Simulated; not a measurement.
# Cr2F11AsK4Na2, PBE: a self-consistent calculation at fixed positions

Program: an electronic-structure code (development build), plane waves with its own PAW datasets. The cell is a crystal's, with a point defect. It was generated, and needn't be a real material.

## Input

Lengths are in Å, energies in eV and positions fractional. Keys for the starting density, mixing and convergence are left out.

```yaml
crystal:
  lattice:
    - [-4.189894, 8.399158, 4.180117]
    - [4.159189, -0.027442, 4.204296]
    - [4.178353, 4.217111, -0.046606]
  atoms:
    - { symbol: Cr, position: [0.998969, 0.056145, 0.983249] }
    - { symbol: Cr, position: [0.519124, 0.514805, 0.029506] }
    - { symbol: F, position: [0.383439, 0.635467, 0.231297] }
    - { symbol: F, position: [0.900949, 0.111211, 0.188286] }
    - { symbol: F, position: [0.12626, 0.936957, 0.146998] }
    - { symbol: F, position: [0.610747, 0.333209, 0.279958] }
    - { symbol: F, position: [0.112445, 0.894057, 0.813506] }
    - { symbol: F, position: [0.630847, 0.346855, 0.773748] }
    - { symbol: F, position: [0.386966, 0.629489, 0.804499] }
    - { symbol: F, position: [0.884618, 0.110888, 0.800578] }
    - { symbol: F, position: [0.135358, 0.373885, 0.769808] }
    - { symbol: F, position: [0.61569, 0.931225, 0.672629] }
    - { symbol: F, position: [0.398484, 0.230666, 0.238124] }
    - { symbol: As, position: [0.889618, 0.661308, 0.233354] }
    - { symbol: K, position: [0.135473, 0.337682, 0.229506] }
    - { symbol: K, position: [0.631685, 0.868601, 0.247308] }
    - { symbol: K, position: [0.328364, 0.086215, 0.804074] }
    - { symbol: K, position: [0.889184, 0.653251, 0.712556] }
    - { symbol: Na, position: [0.246251, 0.764662, 0.47053] }
    - { symbol: Na, position: [0.769069, 0.264206, 0.550404] }
kpoints:
  mp_grid: { grid: [2, 4, 4], shift: [0.5, 0.0, 0.5] }
magnetization:
  spin_polarized: false
scf:
  occupations: { method: fermi_dirac }
  lower_state_search: "off"
hamiltonian:
  pseudopotentials: { kind: paw }
  xc: pbe
total_charge: -1
basis:
  ecutwfc: 420
```

## Result

- Free energy: -29627.7680 eV per cell, -1481.3884 eV per atom (its zero depends on the PAW datasets)
- Energy extrapolated to zero smearing: -29627.4146 eV per cell
- Valence electrons: 175
- k-points at the start of the run: 16
- Spin: not polarised

Electrons near each atom are the smooth valence density's integral over a sphere (radii in Å: Cr 1.40, F 0.96, As 1.40, K 1.40, Na 1.40). The spheres may overlap, only waves up to 11 Å⁻¹ are summed, and the values aren't ionic charges.

| Atom | Electrons |
|---|---|
| Cr 1 | 16.99 |
| Cr 2 | 14.23 |
| F 3 | 6.74 |
| F 4 | 7.03 |
| F 5 | 6.83 |
| F 6 | 6.72 |
| F 7 | 6.78 |
| F 8 | 6.71 |
| F 9 | 6.70 |
| F 10 | 6.82 |
| F 11 | 6.76 |
| F 12 | 6.68 |
| F 13 | 6.79 |
| As 14 | 14.57 |
| K 15 | 7.88 |
| K 16 | 7.88 |
| K 17 | 7.94 |
| K 18 | 7.91 |
| Na 19 | 8.43 |
| Na 20 | 9.17 |

Long-wave Fourier components of the smooth valence density, as its integral over the cell times exp(-iG·r), in electrons:

| h k l | d, Å | Re | Im |
|---|---|---|---|
| 1 0 0 | 9.688 | 8.95 | 3.70 |
| 1 0 1 | 5.104 | 9.06 | -5.48 |
| 0 1 0 | 5.093 | 2.82 | -2.05 |
| 0 1 1 | 5.030 | 12.0 | 5.21 |
| 0 0 1 | 4.892 | 22.8 | -6.72 |
| 1 -1 0 | 4.862 | 17.2 | -2.76 |
| 2 0 0 | 4.844 | 13.8 | 3.28 |
| 1 1 1 | 4.820 | 25.8 | -0.51 |
| 1 1 0 | 4.221 | 32.1 | -1.49 |
| 2 0 1 | 4.215 | 40.9 | -7.77 |
| 1 -1 -1 | 4.176 | 43.8 | 13.4 |
| 1 0 -1 | 3.878 | 5.26 | -9.39 |
| 2 -1 0 | 3.853 | 9.99 | -7.83 |
| 2 1 1 | 3.839 | -15.0 | 7.73 |

This state isn't known to be the ground state.
